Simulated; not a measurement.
# Ca2Au2Bi2Sr4Al2O6Cl2, PBE: a self-consistent calculation at fixed positions

Program: an electronic-structure code (development build), plane waves with its own PAW datasets. The cell is a stack of two films. It was generated, and needn't be a real material.

## Input

Lengths are in Å, energies in eV and positions fractional. Keys for the starting density, mixing and convergence are left out.

```yaml
crystal:
  lattice:
    - [4.328487, -0.148415, -0.009409]
    - [-1.068017, -4.00791, -0.023597]
    - [-0.049176, 0.148079, 23.022724]
  atoms:
    - { symbol: Ca, position: [0.068475, 0.114501, 0.051709] }
    - { symbol: Ca, position: [0.735216, 0.483686, 0.253893] }
    - { symbol: Au, position: [0.712, 0.457764, 0.105279] }
    - { symbol: Au, position: [0.382315, 0.801456, 0.302913] }
    - { symbol: Bi, position: [0.363057, 0.797864, 0.150841] }
    - { symbol: Bi, position: [0.082377, 0.137769, 0.354306] }
    - { symbol: Sr, position: [0.175996, 0.287305, 0.564104] }
    - { symbol: Sr, position: [0.700062, 0.784164, 0.459037] }
    - { symbol: Sr, position: [0.192588, 0.259405, 0.700871] }
    - { symbol: Sr, position: [0.664192, 0.755938, 0.877662] }
    - { symbol: Al, position: [0.681394, 0.767773, 0.624697] }
    - { symbol: Al, position: [0.201505, 0.267869, 0.94549] }
    - { symbol: O, position: [0.194309, 0.790992, 0.638259] }
    - { symbol: O, position: [0.680842, 0.293539, 0.636169] }
    - { symbol: O, position: [0.671088, 0.286589, 0.933152] }
    - { symbol: O, position: [0.193624, 0.776031, 0.934144] }
    - { symbol: O, position: [0.668931, 0.78123, 0.549876] }
    - { symbol: O, position: [0.193255, 0.29745, 0.468592] }
    - { symbol: Cl, position: [0.670054, 0.774202, 0.747108] }
    - { symbol: Cl, position: [0.176974, 0.293398, 0.826381] }
kpoints:
  mp_grid: { grid: [4, 5, 1], shift: [0.0, 0.0, 0.5] }
magnetization:
  spin_polarized: false
scf:
  occupations: { method: fermi_dirac }
  lower_state_search: "off"
hamiltonian:
  pseudopotentials: { kind: paw }
  xc: pbe
basis:
  ecutwfc: 420
```

## Result

- Free energy: -75556.3786 eV per cell, -3777.8189 eV per atom (its zero depends on the PAW datasets)
- Energy extrapolated to zero smearing: -75556.2770 eV per cell
- Valence electrons: 184
- k-points at the start of the run: 11
- Spin: not polarised

Electrons near each atom are the smooth valence density's integral over a sphere (radii in Å: Ca 1.40, Au 1.40, Bi 1.40, Sr 1.40, Al 1.40, O 0.95, Cl 1.28). The spheres may overlap, only waves up to 11 Å⁻¹ are summed, and the values aren't ionic charges.

| Atom | Electrons |
|---|---|
| Ca 1 | 8.61 |
| Ca 2 | 8.60 |
| Au 3 | 18.03 |
| Au 4 | 18.10 |
| Bi 5 | 12.98 |
| Bi 6 | 12.99 |
| Sr 7 | 8.22 |
| Sr 8 | 8.22 |
| Sr 9 | 8.15 |
| Sr 10 | 8.19 |
| Al 11 | 2.92 |
| Al 12 | 2.17 |
| O 13 | 5.65 |
| O 14 | 5.66 |
| O 15 | 5.60 |
| O 16 | 5.61 |
| O 17 | 5.80 |
| O 18 | 5.57 |
| Cl 19 | 6.28 |
| Cl 20 | 6.29 |

Long-wave Fourier components of the smooth valence density, as its integral over the cell times exp(-iG·r), in electrons:

| h k l | d, Å | Re | Im |
|---|---|---|---|
| 0 0 1 | 23.021 | -1.69 | -17.9 |
| 0 0 2 | 11.511 | -4.79 | -9.55 |
| 0 0 3 | 7.674 | 6.87 | 4.26 |
| 0 0 4 | 5.755 | -26.0 | -14.6 |
| 0 0 5 | 4.604 | -41.3 | 8.85 |
| 1 0 0 | 4.221 | -8.67 | -5.88 |
| 1 0 -1 | 4.157 | -2.11 | 3.27 |
| 1 0 1 | 4.146 | -6.78 | 20.0 |
| 0 1 0 | 4.042 | -3.18 | 6.98 |
| 0 1 -1 | 3.990 | -21.7 | 0.38 |
| 0 1 1 | 3.972 | 2.19 | 1.61 |
| 1 0 -2 | 3.972 | 2.64 | 3.53 |
| 1 0 2 | 3.953 | 20.9 | 13.3 |
| 0 0 6 | 3.837 | -4.94 | 24.6 |

This state isn't known to be the ground state.
